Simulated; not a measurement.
# SmBa2SbO6, PBE +U: a self-consistent calculation at fixed positions

Program: an electronic-structure code (development build), plane waves with its own PAW datasets. The cell is strained, with displaced atoms. It was generated, and needn't be a real material.

## Input

Lengths are in Å, energies in eV and positions fractional. Keys for the starting density, mixing and convergence are left out.

```yaml
crystal:
  lattice:
    - [0.016186, 4.34134, 4.27027]
    - [4.334976, 0.060912, 4.225544]
    - [4.306583, 4.26822, 0.089305]
  atoms:
    - { symbol: Sm, position: [0.493511, 0.503874, 0.498708], spin: 5.0 }
    - { symbol: Ba, position: [0.244711, 0.254913, 0.247369] }
    - { symbol: Ba, position: [0.750478, 0.751837, 0.750792] }
    - { symbol: Sb, position: [0.005792, 0.999367, 0.995783] }
    - { symbol: O, position: [0.758367, 0.231097, 0.238314] }
    - { symbol: O, position: [0.230893, 0.760529, 0.238071] }
    - { symbol: O, position: [0.238933, 0.757886, 0.768303] }
    - { symbol: O, position: [0.766031, 0.229472, 0.765989] }
    - { symbol: O, position: [0.239851, 0.239609, 0.761257] }
    - { symbol: O, position: [0.762882, 0.7637, 0.246471] }
kpoints:
  mp_grid: { grid: [4, 4, 4], shift: [0.5, 0.0, 0.0] }
magnetization:
  spin_polarized: true
scf:
  occupations: { method: fermi_dirac }
hamiltonian:
  pseudopotentials: { kind: paw }
  xc: pbe
  hubbard:
    sites: [{ species: Sm, l: f, u_eff: 6.47 }]
    projectors: all-electron-ortho-atomic
basis:
  ecutwfc: 420
```

## Result

- Free energy: -30042.1334 eV per cell, -3004.2133 eV per atom (its zero depends on the PAW datasets)
- Energy extrapolated to zero smearing: -30042.1334 eV per cell
- Valence electrons: 87
- k-points at the start of the run: 32
- Spin: collinear
- Total spin moment of the cell: about 5.0 μB

Electrons near each atom are the smooth valence density's integral over a sphere (radii in Å: Sm 1.40, Ba 1.40, Sb 1.40, O 0.95). The spheres may overlap, only waves up to 11 Å⁻¹ are summed, and the values aren't ionic charges. The spin moments are the program's own, from other spheres that don't overlap.

| Atom | Electrons | Spin moment, μB |
|---|---|---|
| Sm 1 | 13.91 | 4.81 |
| Ba 2 | 7.35 | 0.00 |
| Ba 3 | 7.35 | 0.00 |
| Sb 4 | 13.83 | 0.00 |
| O 5 | 5.69 | -0.01 |
| O 6 | 5.72 | -0.01 |
| O 7 | 5.71 | -0.01 |
| O 8 | 5.70 | -0.01 |
| O 9 | 5.73 | -0.01 |
| O 10 | 5.71 | -0.01 |

Eigenvalues of the Hubbard occupation matrices (spin up; spin down):

- Sm 1 4f: 0.03 0.04 1.00 1.00 1.00 1.00 1.00; 0.00 0.01 0.01 0.01 0.02 0.02 0.02

Long-wave Fourier components of the smooth valence density, as its integral over the cell times exp(-iG·r), in electrons:

| h k l | d, Å | Re | Im |
|---|---|---|---|
| 1 1 1 | 4.987 | 2.79 | -0.34 |
| 1 0 0 | 4.961 | 2.43 | -0.86 |
| 0 1 0 | 4.891 | 2.22 | 0.40 |
| 0 0 1 | 4.848 | 2.15 | 0.14 |
| 0 1 1 | 4.312 | 21.9 | 0.01 |
| 1 0 1 | 4.273 | 21.9 | -0.24 |
| 1 1 0 | 4.202 | 21.7 | 1.00 |
| 2 1 1 | 3.044 | 15.7 | 0.72 |
| 1 -1 0 | 3.040 | 15.6 | 0.93 |
| 1 1 2 | 3.030 | 15.6 | -0.27 |
| 1 2 1 | 3.025 | 15.6 | 0.36 |
| 1 0 -1 | 2.994 | 15.2 | -0.41 |
| 0 1 -1 | 2.950 | 14.9 | -0.67 |
| 1 2 2 | 2.605 | -0.16 | -0.02 |

This state isn't known to be the ground state. An open f shell has many self-consistent states, and a run often ends in a higher one.
